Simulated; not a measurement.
# Ge4Li2Be4, r2SCAN: a self-consistent calculation at fixed positions

Program: an electronic-structure code (development build), plane waves with its own PAW datasets. The cell is a known structure type with other elements put in, then strained and with its atoms displaced. It was generated, and needn't be a real material.

## Input

Lengths are in Å, energies in eV and positions fractional. Keys for the starting density, mixing and convergence are left out.

```yaml
crystal:
  lattice:
    - [3.739685, -0.008295, -0.020943]
    - [-0.008295, 3.758644, 0.019951]
    - [-0.05168, 0.049233, 9.254063]
  atoms:
    - { symbol: Ge, position: [0.254887, 0.258247, 0.366366] }
    - { symbol: Ge, position: [0.744242, 0.75451, 0.634629] }
    - { symbol: Li, position: [0.251291, 0.245751, 0.752985] }
    - { symbol: Li, position: [0.755113, 0.763007, 0.242422] }
    - { symbol: Be, position: [0.241917, 0.229142, 0.105098] }
    - { symbol: Be, position: [0.762513, 0.753296, 0.889666] }
    - { symbol: Ge, position: [0.734049, 0.241804, 0.004121] }
    - { symbol: Ge, position: [0.252698, 0.749799, 0.004985] }
    - { symbol: Be, position: [0.764358, 0.240673, 0.506852] }
    - { symbol: Be, position: [0.25208, 0.751045, 0.495579] }
kpoints:
  mp_grid: { grid: [5, 5, 2], shift: [0.5, 0.5, 0.5] }
magnetization:
  spin_polarized: false
scf:
  occupations: { method: fermi_dirac }
  lower_state_search: "off"
hamiltonian:
  pseudopotentials: { kind: paw }
  xc: r2scan
basis:
  ecutwfc: 500
```

## Result

- Free energy: -17992.8115 eV per cell, -1799.2811 eV per atom (its zero depends on the PAW datasets)
- Energy extrapolated to zero smearing: -17992.7653 eV per cell
- Valence electrons: 70
- k-points at the start of the run: 25
- Spin: not polarised

Electrons near each atom are the smooth valence density's integral over a sphere (radii in Å: Ge 1.40, Li 1.40, Be 1.31). The spheres may overlap, only waves up to 11 Å⁻¹ are summed, and the values aren't ionic charges.

| Atom | Electrons |
|---|---|
| Ge 1 | 13.30 |
| Ge 2 | 13.34 |
| Li 3 | 2.58 |
| Li 4 | 2.58 |
| Be 5 | 2.80 |
| Be 6 | 2.57 |
| Ge 7 | 13.66 |
| Ge 8 | 13.66 |
| Be 9 | 2.18 |
| Be 10 | 2.18 |

Long-wave Fourier components of the smooth valence density, as its integral over the cell times exp(-iG·r), in electrons:

| h k l | d, Å | Re | Im |
|---|---|---|---|
| 0 0 1 | 9.253 | 8.28 | -0.63 |
| 0 0 2 | 4.627 | 19.1 | -1.48 |
| 0 1 0 | 3.759 | 0.74 | 0.02 |
| 1 0 0 | 3.740 | -1.73 | -0.07 |
| 0 1 1 | 3.495 | -12.1 | 0.53 |
| 1 0 -1 | 3.481 | 12.3 | 0.10 |
| 0 1 -1 | 3.469 | 13.5 | -0.35 |
| 1 0 1 | 3.454 | -13.7 | -0.04 |
| 0 0 3 | 3.084 | 33.5 | -1.87 |
| 0 1 2 | 2.932 | 18.4 | -1.03 |
| 1 0 -2 | 2.924 | -19.0 | -0.32 |
| 0 1 -2 | 2.902 | -17.6 | 0.74 |
| 1 0 2 | 2.893 | 16.9 | -0.07 |
| 1 -1 0 | 2.657 | 3.31 | 0.53 |

This state isn't known to be the ground state.
